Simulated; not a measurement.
# HoClO4Bi2, PBE +U: a self-consistent calculation at fixed positions

Program: an electronic-structure code (development build), plane waves with its own PAW datasets. The cell is strained, with displaced atoms. It was generated, and needn't be a real material.

## Input

Lengths are in Å, energies in eV and positions fractional. Keys for the starting density, mixing and convergence are left out.

```yaml
crystal:
  lattice:
    - [3.706337, -0.019249, -0.017113]
    - [-0.019249, 3.81835, -0.028321]
    - [-0.039501, -0.06537, 8.544174]
  atoms:
    - { symbol: Ho, position: [0.003283, 0.991688, 0.003767], spin: 1.2 }
    - { symbol: Cl, position: [0.978626, 0.033346, 0.513259] }
    - { symbol: O, position: [0.541708, 0.021414, 0.851893] }
    - { symbol: O, position: [0.015899, 0.487136, 0.836137] }
    - { symbol: O, position: [0.588878, 0.005809, 0.15096] }
    - { symbol: O, position: [0.973917, 0.471424, 0.156933] }
    - { symbol: Bi, position: [0.461839, 0.540524, 0.717484] }
    - { symbol: Bi, position: [0.537927, 0.497976, 0.286962] }
kpoints:
  mp_grid: { grid: [5, 5, 2], shift: [0.5, 0.5, 0.5] }
magnetization:
  spin_polarized: true
  magnetic_field: 4.07
scf:
  occupations: { method: fermi_dirac, width: 0.0605 }
hamiltonian:
  pseudopotentials: { kind: paw }
  xc: pbe
  hubbard:
    projectors: all-electron-ortho-atomic
    sites: [{ species: Ho, l: f, u: 8.16, j: 0.54 }]
basis:
  ecutwfc: 420
```

## Result

- Free energy: -39465.3906 eV per cell, -4933.1738 eV per atom (its zero depends on the PAW datasets)
- Energy extrapolated to zero smearing: -39465.3906 eV per cell
- Valence electrons: 82
- k-points at the start of the run: 25
- Spin: collinear
- Total spin moment of the cell: about 4.0 μB

Electrons near each atom are the smooth valence density's integral over a sphere (radii in Å: Ho 1.40, Cl 1.28, O 0.95, Bi 1.40). The spheres may overlap, only waves up to 11 Å⁻¹ are summed, and the values aren't ionic charges. The spin moments are the program's own, from other spheres that don't overlap.

| Atom | Electrons | Spin moment, μB |
|---|---|---|
| Ho 1 | 19.22 | 3.88 |
| Cl 2 | 6.23 | 0.00 |
| O 3 | 5.76 | 0.00 |
| O 4 | 5.81 | 0.00 |
| O 5 | 5.80 | 0.00 |
| O 6 | 5.82 | 0.00 |
| Bi 7 | 12.99 | 0.00 |
| Bi 8 | 12.93 | 0.00 |

Eigenvalues of the Hubbard occupation matrices (spin up; spin down):

- Ho 1 4f: 1.00 1.00 1.00 1.00 1.00 1.00 1.00; 0.01 0.01 0.01 0.02 1.00 1.00 1.00

Long-wave Fourier components of the smooth valence density, as the integral over the cell of the density times exp(-iG·r), in electrons:

| h k l | d, Å | Re | Im |
|---|---|---|---|
| 0 0 1 | 8.543 | 20.3 | 0.27 |
| 0 0 2 | 4.272 | -5.38 | -1.22 |
| 0 1 0 | 3.818 | 1.09 | -0.03 |
| 1 0 0 | 3.706 | 2.21 | 4.57 |
| 0 1 -1 | 3.506 | 17.5 | 0.07 |
| 0 1 1 | 3.466 | 13.0 | -0.02 |
| 1 0 -1 | 3.412 | 8.19 | 1.86 |
| 1 0 1 | 3.388 | 20.4 | 1.19 |
| 0 1 -2 | 2.868 | 29.9 | 0.54 |
| 0 0 3 | 2.848 | 1.88 | -0.82 |
| 0 1 2 | 2.825 | 30.9 | -2.35 |
| 1 0 -2 | 2.812 | 26.7 | 1.18 |
| 1 0 2 | 2.787 | 28.0 | -3.06 |
| 1 -1 0 | 2.673 | 11.8 | 5.14 |

This state isn't known to be the ground state. An open f shell has many self-consistent states, and a run often ends in a higher one.
